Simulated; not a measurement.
# Rb3Au3Sb2, PBE: a self-consistent calculation at fixed positions

Program: an electronic-structure code (development build), plane waves with its own PAW datasets. The cell is a slab in vacuum. It was generated, and needn't be a real material.

## Input

Lengths are in Å, energies in eV and positions fractional. Keys for the starting density, mixing and convergence are left out.

```yaml
crystal:
  lattice:
    - [6.395192, 0.0, 0.0]
    - [3.174945, 5.561874, 0.0]
    - [0.0, 0.0, 18.223773]
  atoms:
    - { symbol: Rb, position: [0.456832, 0.458261, 0.044955] }
    - { symbol: Rb, position: [0.795606, 0.813241, 0.349046] }
    - { symbol: Rb, position: [0.769202, 0.797102, 0.147244] }
    - { symbol: Au, position: [0.271565, 0.323028, 0.241531] }
    - { symbol: Au, position: [0.778524, 0.289777, 0.245513] }
    - { symbol: Au, position: [0.254916, 0.812756, 0.236954] }
    - { symbol: Sb, position: [0.1176, 0.127133, 0.140194] }
    - { symbol: Sb, position: [0.46425, 0.498029, 0.329013] }
kpoints:
  mp_grid: { grid: [3, 3, 1], shift: [0.0, 0.0, 0.0] }
magnetization:
  spin_polarized: false
scf:
  occupations: { method: fermi_dirac }
  lower_state_search: "off"
hamiltonian:
  pseudopotentials: { kind: paw }
  xc: pbe
basis:
  ecutwfc: 420
```

## Result

- Free energy: -62220.5446 eV per cell, -7777.5681 eV per atom (its zero depends on the PAW datasets)
- Energy extrapolated to zero smearing: -62220.5292 eV per cell
- Valence electrons: 114
- k-points at the start of the run: 5
- Spin: not polarised

Electrons near each atom are the smooth valence density's integral over a sphere (radii in Å: Rb 1.40, Au 1.40, Sb 1.40). The spheres may overlap, only waves up to 11 Å⁻¹ are summed, and the values aren't ionic charges.

| Atom | Electrons |
|---|---|
| Rb 1 | 7.43 |
| Rb 2 | 7.45 |
| Rb 3 | 7.48 |
| Au 4 | 17.87 |
| Au 5 | 18.03 |
| Au 6 | 18.04 |
| Sb 7 | 13.31 |
| Sb 8 | 13.55 |

Long-wave Fourier components of the smooth valence density, as its integral over the cell times exp(-iG·r), in electrons:

| h k l | d, Å | Re | Im |
|---|---|---|---|
| 0 0 1 | 18.224 | 13.9 | -97.2 |
| 0 0 2 | 9.112 | -62.1 | -12.5 |
| 0 0 3 | 6.075 | -1.83 | 34.2 |
| 0 1 0 | 5.562 | -10.8 | -13.8 |
| 1 0 0 | 5.554 | -6.53 | -16.5 |
| 1 1 0 | 5.535 | 23.3 | -3.73 |
| 0 1 1 | 5.320 | -7.58 | 0.34 |
| 0 1 -1 | 5.320 | 17.8 | -14.4 |
| 1 0 1 | 5.313 | -10.2 | -4.20 |
| 1 0 -1 | 5.313 | 20.1 | -10.2 |
| 1 1 1 | 5.296 | -4.66 | -26.7 |
| 1 1 -1 | 5.296 | 5.02 | 12.2 |
| 0 1 2 | 4.747 | -5.43 | -2.98 |
| 0 1 -2 | 4.747 | 12.2 | 25.8 |

This state isn't known to be the ground state.
